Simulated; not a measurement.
# Li2Br2, PBE0: a self-consistent calculation at fixed positions

Program: an electronic-structure code (development build), plane waves with its own PAW datasets. The cell is a known structure type with other elements put in, at an estimated volume. It was generated, and needn't be a real material.

## Input

Lengths are in Å, energies in eV and positions fractional. Keys for the starting density, mixing and convergence are left out.

```yaml
crystal:
  lattice:
    - [1.844947, 3.195541, 0.0]
    - [-1.844947, 3.195541, 0.0]
    - [0.0, 0.0, 6.160473]
  atoms:
    - { symbol: Li, position: [0.0, 0.0, 0.0] }
    - { symbol: Li, position: [0.0, 0.0, 0.5] }
    - { symbol: Br, position: [0.33333, 0.33334, 0.25] }
    - { symbol: Br, position: [0.66666, 0.66667, 0.75] }
kpoints:
  mp_grid: { grid: [4, 4, 2], shift: [0, 0, 0] }
magnetization:
  spin_polarized: false
scf:
  occupations: { method: fermi_dirac }
hamiltonian:
  pseudopotentials: { kind: paw }
  xc: pbe0
basis:
  ecutwfc: 420
```

## Result

The hybrid ran on the mesh above. Its free energy and density were then corrected to a 6×6×3 mesh, by adding the change that a PBE run showed between the two meshes.

- Free energy: -5985.8544 eV per cell, -1496.4636 eV per atom (its zero depends on the PAW datasets)
- Valence electrons: 20
- k-points at the start of the run: 8
- Spin: not polarised

Electrons near each atom are the smooth valence density's integral over a sphere (radii in Å: Li 1.40, Br 1.40). The spheres may overlap, only waves up to 11 Å⁻¹ are summed, and the values aren't ionic charges.

| Atom | Electrons |
|---|---|
| Li 1 | 2.75 |
| Li 2 | 2.75 |
| Br 3 | 6.20 |
| Br 4 | 6.20 |

Long-wave Fourier components of the smooth valence density, as its integral over the cell times exp(-iG·r), in electrons:

| h k l | d, Å | Re | Im |
|---|---|---|---|
| 0 1 0 | 3.196 | 0.54 | 0.00 |
| 1 0 0 | 3.196 | 0.54 | 0.00 |
| 1 1 0 | 3.196 | 0.54 | 0.00 |
| 0 0 2 | 3.080 | -2.40 | 0.00 |
| 0 1 1 | 2.837 | -4.48 | 0.00 |
| 0 1 -1 | 2.837 | 4.48 | 0.00 |
| 1 0 1 | 2.837 | -4.48 | 0.00 |
| 1 0 -1 | 2.837 | 4.48 | 0.00 |
| 1 1 1 | 2.837 | 4.48 | 0.00 |
| 1 1 -1 | 2.837 | -4.48 | 0.00 |
| 0 1 2 | 2.218 | 4.36 | 0.00 |
| 0 1 -2 | 2.218 | 4.36 | 0.00 |
| 1 0 2 | 2.218 | 4.36 | 0.00 |
| 1 0 -2 | 2.218 | 4.36 | 0.00 |

This state isn't known to be the ground state.
